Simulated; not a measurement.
# Mn4Au8, r2SCAN with spin-orbit coupling: a self-consistent calculation at fixed positions

Program: an electronic-structure code (development build), plane waves with its own PAW datasets. The cell is a known structure type with other elements put in, at an estimated volume. It was generated, and needn't be a real material.

## Input

Lengths are in Å, energies in eV and positions fractional. Keys for the starting density, mixing and convergence are left out.

```yaml
crystal:
  lattice:
    - [11.166384, 0.0, 0.0]
    - [0.0, 3.448389, 0.0]
    - [0.0, 0.0, 5.444958]
  atoms:
    - { symbol: Mn, position: [0.1332, 0.25, 0.0258] }
    - { symbol: Mn, position: [0.3668, 0.75, 0.5258] }
    - { symbol: Mn, position: [0.6332, 0.25, 0.4742] }
    - { symbol: Mn, position: [0.8668, 0.75, 0.9742] }
    - { symbol: Au, position: [0.9655, 0.25, 0.7838] }
    - { symbol: Au, position: [0.5345, 0.75, 0.2838] }
    - { symbol: Au, position: [0.4655, 0.25, 0.7162] }
    - { symbol: Au, position: [0.0345, 0.75, 0.2162] }
    - { symbol: Au, position: [0.2796, 0.25, 0.3201] }
    - { symbol: Au, position: [0.2204, 0.75, 0.8201] }
    - { symbol: Au, position: [0.7796, 0.25, 0.1799] }
    - { symbol: Au, position: [0.7204, 0.75, 0.6799] }
kpoints:
  mp_grid: { grid: [2, 5, 4], shift: [0.0, 0.5, 0.0] }
magnetization:
  noncollinear: true
  spin_orbit: true
scf:
  occupations: { method: fermi_dirac }
hamiltonian:
  pseudopotentials: { kind: paw_fr }
  xc: r2scan
basis:
  ecutwfc: 500
```

## Result

- Free energy: -120700.8655 eV per cell, -10058.4055 eV per atom (its zero depends on the PAW datasets)
- Energy extrapolated to zero smearing: -120700.5580 eV per cell
- Valence electrons: 212
- k-points at the start of the run: 18
- Spin: spinor wavefunctions, with every site's spin moment under 0.01 μB

Electrons near each atom are the smooth valence density's integral over a sphere (radii in Å: Mn 1.40, Au 1.40). The spheres may overlap, only waves up to 11 Å⁻¹ are summed, and the values aren't ionic charges.

| Atom | Electrons |
|---|---|
| Mn 1 | 15.89 |
| Mn 2 | 15.89 |
| Mn 3 | 15.89 |
| Mn 4 | 15.89 |
| Au 5 | 18.16 |
| Au 6 | 18.16 |
| Au 7 | 18.16 |
| Au 8 | 18.16 |
| Au 9 | 18.19 |
| Au 10 | 18.19 |
| Au 11 | 18.19 |
| Au 12 | 18.19 |

Long-wave Fourier components of the smooth valence density, as its integral over the cell times exp(-iG·r), in electrons:

| h k l | d, Å | Re | Im |
|---|---|---|---|
| 2 0 0 | 5.583 | -7.11 | 0.00 |
| 1 0 1 | 4.894 | 51.9 | 0.00 |
| 1 0 -1 | 4.894 | 51.9 | 0.00 |
| 2 0 1 | 3.898 | -12.2 | 0.00 |
| 2 0 -1 | 3.898 | 12.2 | 0.00 |
| 3 0 1 | 3.073 | -36.3 | 0.00 |
| 3 0 -1 | 3.073 | -36.3 | 0.00 |
| 2 1 0 | 2.934 | -5.04 | 0.00 |
| 2 -1 0 | 2.934 | 5.04 | 0.00 |
| 0 1 1 | 2.913 | -3.34 | 0.00 |
| 0 1 -1 | 2.913 | 3.34 | 0.00 |
| 1 1 1 | 2.819 | -8.75 | 0.00 |
| 1 1 -1 | 2.819 | -8.75 | 0.00 |
| 1 -1 1 | 2.819 | 8.75 | 0.00 |

A later search on this cell and these settings reached a lower state, so the state above isn't the ground state.
